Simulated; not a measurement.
# LaN, r2SCAN: a self-consistent calculation at fixed positions

Program: an electronic-structure code (development build), plane waves with its own PAW datasets. The cell is a known structure type with other elements put in, at an estimated volume. It was generated, and needn't be a real material.

## Input

Lengths are in Å, energies in eV and positions fractional. Keys for the starting density, mixing and convergence are left out.

```yaml
crystal:
  lattice:
    - [0.0, 2.583205, 2.583205]
    - [2.583205, 0.0, 2.583205]
    - [2.583205, 2.583205, 0.0]
  atoms:
    - { symbol: La, position: [0.0, 0.0, 0.0] }
    - { symbol: "N", position: [0.5, 0.5, 0.5] }
kpoints:
  mp_grid: { grid: [6, 6, 6], shift: [0.0, 0.0, 0.0] }
magnetization:
  spin_polarized: false
scf:
  occupations: { method: gaussian, width: 0.1158 }
  lower_state_search: "off"
hamiltonian:
  pseudopotentials: { kind: paw }
  xc: r2scan
basis:
  ecutwfc: 500
```

## Result

- Free energy: -6652.4269 eV per cell, -3326.2134 eV per atom (its zero depends on the PAW datasets)
- Energy extrapolated to zero smearing: -6652.4265 eV per cell
- Valence electrons: 16
- k-points at the start of the run: 16
- Spin: not polarised

Electrons near each atom are the smooth valence density's integral over a sphere (radii in Å: La 1.40, N 1.02). The spheres may overlap, only waves up to 11 Å⁻¹ are summed, and the values aren't ionic charges.

| Atom | Electrons |
|---|---|
| La 1 | 8.32 |
| N 2 | 4.83 |

Long-wave Fourier components of the smooth valence density, as its integral over the cell times exp(-iG·r), in electrons:

| h k l | d, Å | Re | Im |
|---|---|---|---|
| 0 0 1 | 2.983 | 0.46 | 0.00 |
| 0 1 0 | 2.983 | 0.46 | 0.00 |
| 1 0 0 | 2.983 | 0.46 | 0.00 |
| 1 1 1 | 2.983 | 0.46 | 0.00 |
| 0 1 1 | 2.583 | 6.15 | 0.00 |
| 1 0 1 | 2.583 | 6.15 | 0.00 |
| 1 1 0 | 2.583 | 6.15 | 0.00 |
| 0 1 -1 | 1.827 | 2.56 | 0.00 |
| 1 0 -1 | 1.827 | 2.56 | 0.00 |
| 1 1 2 | 1.827 | 2.56 | 0.00 |
| 1 2 1 | 1.827 | 2.56 | 0.00 |
| 1 -1 0 | 1.827 | 2.56 | 0.00 |
| 2 1 1 | 1.827 | 2.56 | 0.00 |
| 0 1 2 | 1.558 | -0.83 | 0.00 |

This state isn't known to be the ground state.
